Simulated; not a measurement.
# TmCu5, r2SCAN: a self-consistent calculation at fixed positions

Program: an electronic-structure code (development build), plane waves with its own PAW datasets. The cell is strained, with displaced atoms. It was generated, and needn't be a real material.

## Input

Lengths are in Å, energies in eV and positions fractional. Keys for the starting density, mixing and convergence are left out.

```yaml
crystal:
  lattice:
    - [-0.078157, 3.263514, 3.353567]
    - [3.324146, -0.049426, 3.324836]
    - [3.29318, 3.203816, -0.018459]
  atoms:
    - { symbol: Tm, position: [0.9618, 0.000406, 0.036341] }
    - { symbol: Cu, position: [0.606539, 0.593694, 0.667189] }
    - { symbol: Cu, position: [0.129527, 0.595948, 0.622234] }
    - { symbol: Cu, position: [0.617676, 0.641798, 0.118099] }
    - { symbol: Cu, position: [0.63533, 0.124214, 0.624761] }
    - { symbol: Cu, position: [0.251651, 0.252629, 0.246334] }
kpoints:
  mp_grid: { grid: [5, 5, 5], shift: [0.5, 0.0, 0.0] }
magnetization:
  spin_polarized: false
scf:
  occupations: { method: fermi_dirac }
  lower_state_search: standard
hamiltonian:
  pseudopotentials: { kind: paw }
  xc: r2scan
basis:
  ecutwfc: 500
```

## Result

- Free energy: -46077.8916 eV per cell, -7679.6486 eV per atom (its zero depends on the PAW datasets)
- Energy extrapolated to zero smearing: -46077.7291 eV per cell
- Valence electrons: 118
- k-points at the start of the run: 63
- Spin: not polarised

Electrons near each atom are the smooth valence density's integral over a sphere (radii in Å: Tm 1.40, Cu 1.40). The spheres may overlap, only waves up to 11 Å⁻¹ are summed, and the values aren't ionic charges.

| Atom | Electrons |
|---|---|
| Tm 1 | 21.26 |
| Cu 2 | 19.21 |
| Cu 3 | 19.10 |
| Cu 4 | 19.19 |
| Cu 5 | 19.16 |
| Cu 6 | 18.65 |

Long-wave Fourier components of the smooth valence density, as the integral over the cell of the density times exp(-iG·r), in electrons:

| h k l | d, Å | Re | Im |
|---|---|---|---|
| 1 0 0 | 3.895 | -6.77 | 9.41 |
| 0 1 0 | 3.851 | -7.62 | 3.10 |
| 0 0 1 | 3.801 | -1.26 | 5.44 |
| 1 1 1 | 3.774 | -4.02 | -6.81 |
| 1 1 0 | 3.348 | 3.36 | 4.93 |
| 0 1 1 | 3.346 | 3.86 | -3.64 |
| 1 0 1 | 3.257 | -3.04 | 0.15 |
| 1 0 -1 | 2.384 | 24.0 | 10.1 |
| 1 -1 0 | 2.373 | 26.0 | 7.78 |
| 1 2 1 | 2.350 | 25.6 | 0.30 |
| 2 1 1 | 2.338 | 25.8 | -1.97 |
| 0 1 -1 | 2.331 | 24.3 | 12.0 |
| 1 1 2 | 2.296 | 25.4 | 1.40 |
| 1 -1 -1 | 2.040 | 29.9 | 30.0 |

This state isn't known to be the ground state. Spin polarisation was switched off, and a magnetic state may lie much lower.
